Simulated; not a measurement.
# EuP2Mn2N, PBE: a self-consistent calculation at fixed positions

Program: an electronic-structure code (development build), plane waves with its own PAW datasets. The cell is a crystal's, with a point defect. It was generated, and needn't be a real material.

## Input

Lengths are in Å, energies in eV and positions fractional. Keys for the starting density, mixing and convergence are left out.

```yaml
crystal:
  lattice:
    - [2.117683, 3.674103, 0.001089]
    - [-2.123239, 3.677311, 0.003089]
    - [-0.003396, 0.004095, 7.204446]
  atoms:
    - { symbol: Eu, position: [0.992028, 0.004306, 0.996908] }
    - { symbol: P, position: [0.336535, 0.26983, 0.286165] }
    - { symbol: P, position: [0.659795, 0.669869, 0.756931] }
    - { symbol: Mn, position: [0.311323, 0.260225, 0.63099] }
    - { symbol: Mn, position: [0.664651, 0.673348, 0.381843] }
    - { symbol: "N", position: [0.058337, 0.022507, 0.454934] }
kpoints:
  mp_grid: { grid: [5, 5, 3], shift: [0.0, 0.0, 0.0] }
magnetization:
  spin_polarized: false
scf:
  occupations: { method: fermi_dirac }
  lower_state_search: "off"
hamiltonian:
  pseudopotentials: { kind: paw }
  xc: pbe
basis:
  ecutwfc: 420
```

## Result

- Free energy: -18451.5212 eV per cell, -3075.2535 eV per atom (its zero depends on the PAW datasets)
- Energy extrapolated to zero smearing: -18450.9547 eV per cell
- Valence electrons: 62
- k-points at the start of the run: 38
- Spin: not polarised

Electrons near each atom are the smooth valence density's integral over a sphere (radii in Å: Eu 1.40, P 1.39, Mn 1.40, N 1.02). The spheres may overlap, only waves up to 11 Å⁻¹ are summed, and the values aren't ionic charges.

| Atom | Electrons |
|---|---|
| Eu 1 | 14.65 |
| P 2 | 4.52 |
| P 3 | 4.47 |
| Mn 4 | 14.32 |
| Mn 5 | 14.30 |
| N 6 | 4.42 |

Long-wave Fourier components of the smooth valence density, as its integral over the cell times exp(-iG·r), in electrons:

| h k l | d, Å | Re | Im |
|---|---|---|---|
| 0 0 1 | 7.204 | -9.99 | -0.08 |
| 0 1 0 | 3.676 | 7.46 | -2.36 |
| 1 1 0 | 3.676 | -5.14 | -7.10 |
| 1 0 0 | 3.671 | 1.86 | -1.55 |
| 0 0 2 | 3.602 | 9.64 | 3.77 |
| 0 1 1 | 3.276 | 21.6 | 2.41 |
| 1 1 1 | 3.276 | 11.4 | 1.66 |
| 1 1 -1 | 3.273 | 25.6 | 8.49 |
| 0 1 -1 | 3.272 | 0.54 | -0.39 |
| 1 0 -1 | 3.271 | 4.29 | 2.18 |
| 1 0 1 | 3.271 | 24.1 | 2.18 |
| 0 1 2 | 2.575 | -5.96 | -1.19 |
| 1 1 2 | 2.574 | 24.3 | 3.21 |
| 1 0 -2 | 2.571 | 27.2 | 0.71 |

This state isn't known to be the ground state.
